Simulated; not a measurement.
# SrRe2Li2Ge2, r2SCAN: a self-consistent calculation at fixed positions

Program: an electronic-structure code (development build), plane waves with its own PAW datasets. The cell is a known structure type with other elements put in, at an estimated volume. It was generated, and needn't be a real material.

## Input

Lengths are in Å, energies in eV and positions fractional. Keys for the starting density, mixing and convergence are left out.

```yaml
crystal:
  lattice:
    - [4.560678, 0.0, 0.0]
    - [-2.280339, 3.949664, 0.0]
    - [0.0, -2.633106, 8.625721]
  atoms:
    - { symbol: Sr, position: [0.0, 0.0, 0.0] }
    - { symbol: Re, position: [0.86435, 0.7287, 0.59305] }
    - { symbol: Re, position: [0.13565, 0.2713, 0.40695] }
    - { symbol: Li, position: [0.4296, 0.8592, 0.2888] }
    - { symbol: Li, position: [0.5704, 0.1408, 0.7112] }
    - { symbol: Ge, position: [0.75706, 0.51412, 0.27118] }
    - { symbol: Ge, position: [0.24294, 0.48588, 0.72882] }
kpoints:
  mp_grid: { grid: [5, 5, 2], shift: [0.0, 0.5, 0.5] }
magnetization:
  spin_polarized: false
scf:
  occupations: { method: fermi_dirac }
  lower_state_search: "off"
hamiltonian:
  pseudopotentials: { kind: paw }
  xc: r2scan
basis:
  ecutwfc: 500
```

## Result

- Free energy: -34330.8347 eV per cell, -4904.4050 eV per atom (its zero depends on the PAW datasets)
- Energy extrapolated to zero smearing: -34330.7612 eV per cell
- Valence electrons: 74
- k-points at the start of the run: 15
- Spin: not polarised

Electrons near each atom are the smooth valence density's integral over a sphere (radii in Å: Sr 1.40, Re 1.40, Li 1.40, Ge 1.40). The spheres may overlap, only waves up to 11 Å⁻¹ are summed, and the values aren't ionic charges.

| Atom | Electrons |
|---|---|
| Sr 1 | 7.95 |
| Re 2 | 13.21 |
| Re 3 | 13.21 |
| Li 4 | 2.84 |
| Li 5 | 2.84 |
| Ge 6 | 12.90 |
| Ge 7 | 12.90 |

Long-wave Fourier components of the smooth valence density, as its integral over the cell times exp(-iG·r), in electrons:

| h k l | d, Å | Re | Im |
|---|---|---|---|
| 0 0 1 | 8.626 | -19.3 | 0.00 |
| 0 0 2 | 4.313 | -11.3 | 0.00 |
| 0 1 -1 | 3.904 | 16.8 | 0.00 |
| 1 0 0 | 3.904 | 16.8 | 0.00 |
| 1 -1 0 | 3.904 | 16.8 | 0.00 |
| 0 1 0 | 3.778 | -15.8 | 0.00 |
| 1 0 -1 | 3.778 | -15.8 | 0.00 |
| 1 -1 1 | 3.778 | -15.8 | 0.00 |
| 0 1 -2 | 3.371 | 7.17 | 0.00 |
| 1 0 1 | 3.371 | 7.16 | 0.00 |
| 1 -1 -1 | 3.371 | 7.16 | 0.00 |
| 0 1 1 | 3.140 | 3.85 | 0.00 |
| 1 0 -2 | 3.140 | 3.84 | 0.00 |
| 1 -1 2 | 3.140 | 3.84 | 0.00 |

This state isn't known to be the ground state.
